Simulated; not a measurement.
# Rb2Ga4O8, r2SCAN: a self-consistent calculation at fixed positions

Program: an electronic-structure code (development build), plane waves with its own PAW datasets. The cell is a slab in vacuum. It was generated, and needn't be a real material.

## Input

Lengths are in Å, energies in eV and positions fractional. Keys for the starting density, mixing and convergence are left out.

```yaml
crystal:
  lattice:
    - [5.521511, 0.0, 0.0]
    - [-0.27917, -9.333079, 0.0]
    - [0.0, 0.0, 20.36752831]
  atoms:
    - { symbol: Rb, position: [0.574811, 0.742147, 0.58266905] }
    - { symbol: Rb, position: [0.567264, 0.231604, 0.56549396] }
    - { symbol: Ga, position: [0.544199, 0.949158, 0.42374855] }
    - { symbol: Ga, position: [0.064059, 0.034005, 0.48722751] }
    - { symbol: Ga, position: [0.558984, 0.535889, 0.41733095] }
    - { symbol: Ga, position: [0.070986, 0.442766, 0.50105875] }
    - { symbol: O, position: [0.924382, 0.945154, 0.42890602] }
    - { symbol: O, position: [0.392444, 0.045669, 0.49045561] }
    - { symbol: O, position: [0.912894, 0.561212, 0.42625915] }
    - { symbol: O, position: [0.398658, 0.42415, 0.49058584] }
    - { symbol: O, position: [0.888364, 0.985631, 0.57516196] }
    - { symbol: O, position: [0.913059, 0.481614, 0.58013493] }
    - { symbol: O, position: [0.421525, 0.752543, 0.42925813] }
    - { symbol: O, position: [0.91891, 0.254727, 0.48007977] }
kpoints:
  mp_grid: { grid: [3, 2, 1], shift: [0.0, 0.5, 0.0] }
magnetization:
  spin_polarized: false
scf:
  occupations: { method: fermi_dirac }
  lower_state_search: "off"
hamiltonian:
  pseudopotentials: { kind: paw }
  xc: r2scan
efield:
  axis: 3
  dipole_correction: true
basis:
  ecutwfc: 500
```

## Result

- Free energy: -26257.5688 eV per cell, -1875.5406 eV per atom (its zero depends on the PAW datasets)
- Energy extrapolated to zero smearing: -26257.3411 eV per cell
- Valence electrons: 118
- k-points at the start of the run: 3
- Spin: not polarised

Electrons near each atom are the smooth valence density's integral over a sphere (radii in Å: Rb 1.40, Ga 1.40, O 0.95). The spheres may overlap, only waves up to 11 Å⁻¹ are summed, and the values aren't ionic charges.

| Atom | Electrons |
|---|---|
| Rb 1 | 7.44 |
| Rb 2 | 7.54 |
| Ga 3 | 12.19 |
| Ga 4 | 13.30 |
| Ga 5 | 11.81 |
| Ga 6 | 12.70 |
| O 7 | 5.73 |
| O 8 | 5.72 |
| O 9 | 5.49 |
| O 10 | 5.63 |
| O 11 | 5.41 |
| O 12 | 5.47 |
| O 13 | 5.50 |
| O 14 | 5.50 |

Long-wave Fourier components of the smooth valence density, as its integral over the cell times exp(-iG·r), in electrons:

| h k l | d, Å | Re | Im |
|---|---|---|---|
| 0 0 1 | 20.367 | -109 | -9.05 |
| 0 0 2 | 10.184 | 83.1 | 16.5 |
| 0 1 0 | 9.333 | 1.14 | -0.64 |
| 0 1 1 | 8.485 | 4.36 | 2.26 |
| 0 1 -1 | 8.485 | -7.23 | 3.17 |
| 0 1 2 | 6.881 | -8.01 | -7.05 |
| 0 1 -2 | 6.881 | 12.3 | -9.35 |
| 0 0 3 | 6.789 | -49.3 | -21.0 |
| 1 0 0 | 5.519 | -2.48 | 9.28 |
| 0 1 3 | 5.490 | 9.23 | 13.0 |
| 0 1 -3 | 5.490 | -14.7 | 17.3 |
| 1 0 1 | 5.327 | -1.12 | -0.86 |
| 1 0 -1 | 5.327 | 1.82 | -12.3 |
| 0 0 4 | 5.092 | 16.3 | 22.0 |

This state isn't known to be the ground state.
